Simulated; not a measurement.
# Al2Mg6Ga, r2SCAN with spin-orbit coupling: a self-consistent calculation at fixed positions

Program: an electronic-structure code (development build), plane waves with its own PAW datasets. The cell is a crystal's, with a point defect. It was generated, and needn't be a real material.

## Input

Lengths are in Å, energies in eV and positions fractional. Keys for the starting density, mixing and convergence are left out.

```yaml
crystal:
  lattice:
    - [-2.309188, 2.287043, 4.288852]
    - [4.66375, 0.052334, -0.003592]
    - [2.413856, 7.043195, -4.328795]
  atoms:
    - { symbol: Al, position: [0.990244, 0.951762, 0.000642] }
    - { symbol: Al, position: [0.502747, 0.008354, 0.497981] }
    - { symbol: Mg, position: [0.262504, 0.525134, 0.253513] }
    - { symbol: Mg, position: [0.750267, 0.532939, 0.747344] }
    - { symbol: Mg, position: [0.37097, 0.698682, 0.882898] }
    - { symbol: Mg, position: [0.914408, 0.71756, 0.396223] }
    - { symbol: Mg, position: [0.142921, 0.249051, 0.617241] }
    - { symbol: Mg, position: [0.627306, 0.238619, 0.12184] }
    - { symbol: Ga, position: [0.565984, 0.422509, 0.527893] }
kpoints:
  mp_grid: { grid: [4, 5, 3], shift: [0.0, 0.5, 0.5] }
magnetization:
  noncollinear: true
  spin_orbit: true
scf:
  occupations: { method: gaussian, width: 0.0509 }
hamiltonian:
  pseudopotentials: { kind: paw_fr }
  xc: r2scan
basis:
  ecutwfc: 500
```

## Result

- Free energy: -16420.1251 eV per cell, -1824.4583 eV per atom (its zero depends on the PAW datasets)
- Energy extrapolated to zero smearing: -16420.1221 eV per cell
- Valence electrons: 79
- k-points at the start of the run: 31
- Spin: spinor wavefunctions, with every site's spin moment under 0.01 μB

Electrons near each atom are the smooth valence density's integral over a sphere (radii in Å: Al 1.40, Mg 1.40, Ga 1.40). The spheres may overlap, only waves up to 11 Å⁻¹ are summed, and the values aren't ionic charges.

| Atom | Electrons |
|---|---|
| Al 1 | 1.78 |
| Al 2 | 2.53 |
| Mg 3 | 8.88 |
| Mg 4 | 9.25 |
| Mg 5 | 8.81 |
| Mg 6 | 9.26 |
| Mg 7 | 9.05 |
| Mg 8 | 8.81 |
| Ga 9 | 13.09 |

Long-wave Fourier components of the smooth valence density, as its integral over the cell times exp(-iG·r), in electrons:

| h k l | d, Å | Re | Im |
|---|---|---|---|
| 0 0 1 | 8.229 | -13.2 | 2.52 |
| 1 0 0 | 4.863 | -10.1 | 2.33 |
| 1 0 -1 | 4.297 | -2.91 | -1.19 |
| 0 0 2 | 4.114 | 0.57 | -3.84 |
| 1 -1 -1 | 4.101 | -19.0 | 3.98 |
| 0 1 0 | 4.096 | -26.3 | -2.29 |
| 1 0 1 | 4.084 | -7.38 | -4.61 |
| 0 1 1 | 4.083 | 9.29 | 2.16 |
| 1 -1 0 | 4.017 | 6.52 | -9.20 |
| 1 -1 -2 | 3.400 | 8.59 | -5.11 |
| 0 1 -1 | 3.357 | 8.53 | 6.80 |
| 0 1 2 | 3.335 | -23.0 | -6.69 |
| 1 -1 1 | 3.261 | -16.3 | 18.0 |
| 1 0 -2 | 3.235 | -9.38 | -0.82 |

This state isn't known to be the ground state.
